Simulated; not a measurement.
# NiMn3N, PBE with spin-orbit coupling: a self-consistent calculation at fixed positions

Program: an electronic-structure code (development build), plane waves with its own PAW datasets. The cell is strained, with displaced atoms. It was generated, and needn't be a real material.

## Input

Lengths are in Å, energies in eV and positions fractional. Keys for the starting density, mixing and convergence are left out.

```yaml
crystal:
  lattice:
    - [3.798384, 0.003388, -0.020481]
    - [0.003388, 3.788783, -0.008116]
    - [-0.020481, -0.008116, 3.758717]
  atoms:
    - { symbol: Ni, position: [0.991235, 0.010083, 0.017486], spin: 2, spin_axis: [-0.00545, -0.00216, 0.99998] }
    - { symbol: Mn, position: [0.005609, 0.498989, 0.475456], spin: 4.5, spin_axis: [-0.00545, -0.00216, 0.99998] }
    - { symbol: Mn, position: [0.491621, 0.983329, 0.49233], spin: 4.5, spin_axis: [-0.00545, -0.00216, 0.99998] }
    - { symbol: Mn, position: [0.500166, 0.536478, 0.982452], spin: 4.5, spin_axis: [-0.00545, -0.00216, 0.99998] }
    - { symbol: "N", position: [0.482395, 0.495865, 0.503935] }
kpoints:
  mp_grid: { grid: [5, 5, 5], shift: [0.5, 0.0, 0.5] }
magnetization:
  noncollinear: true
  spin_orbit: true
scf:
  occupations: { method: fermi_dirac }
hamiltonian:
  pseudopotentials: { kind: paw_fr }
  xc: pbe
basis:
  ecutwfc: 420
```

## Result

- Free energy: -17921.8540 eV per cell, -3584.3708 eV per atom (its zero depends on the PAW datasets)
- Energy extrapolated to zero smearing: -17921.7853 eV per cell
- Valence electrons: 68
- k-points at the start of the run: 125
- Spin: spinor wavefunctions
- Total spin moment of the cell: about (-0.1, -0.1, 0.1) μB

Electrons near each atom are the smooth valence density's integral over a sphere (radii in Å: Ni 1.38, Mn 1.40, N 1.02). The spheres may overlap, only waves up to 11 Å⁻¹ are summed, and the values aren't ionic charges. The spin moments are the program's own, under a smooth weight round each atom that overlaps its neighbours', so an atom can show some of a neighbour's spin and they needn't add up to the total.

| Atom | Electrons | Spin moment (x, y, z), μB |
|---|---|---|
| Ni 1 | 17.71 | -0.02, -0.02, 0.04 |
| Mn 2 | 15.24 | -0.92, -1.37, 1.67 |
| Mn 3 | 15.26 | -0.36, 2.20, 0.13 |
| Mn 4 | 15.31 | 1.23, -0.88, -1.69 |
| N 5 | 5.41 | 0.00, -0.02, 0.00 |

Long-wave Fourier components of the smooth valence density, as the integral over the cell of the density times exp(-iG·r), in electrons:

| h k l | d, Å | Re | Im |
|---|---|---|---|
| 1 0 0 | 3.798 | -0.59 | -0.63 |
| 0 1 0 | 3.789 | -0.37 | 2.80 |
| 0 0 1 | 3.759 | -0.58 | -2.62 |
| 1 0 -1 | 2.686 | 6.24 | 5.51 |
| 1 1 0 | 2.685 | 6.05 | -3.14 |
| 1 -1 0 | 2.680 | 5.88 | 4.89 |
| 0 1 -1 | 2.674 | 6.65 | 2.01 |
| 0 1 1 | 2.663 | 6.05 | -1.01 |
| 1 0 1 | 2.657 | 6.22 | -1.67 |
| 1 1 -1 | 2.196 | 32.6 | -2.60 |
| 1 -1 -1 | 2.187 | 32.7 | 0.80 |
| 1 -1 1 | 2.177 | 32.6 | 3.52 |
| 1 1 1 | 2.174 | 32.7 | 0.12 |
| 2 0 0 | 1.899 | 33.0 | 1.75 |

This state isn't known to be the ground state.
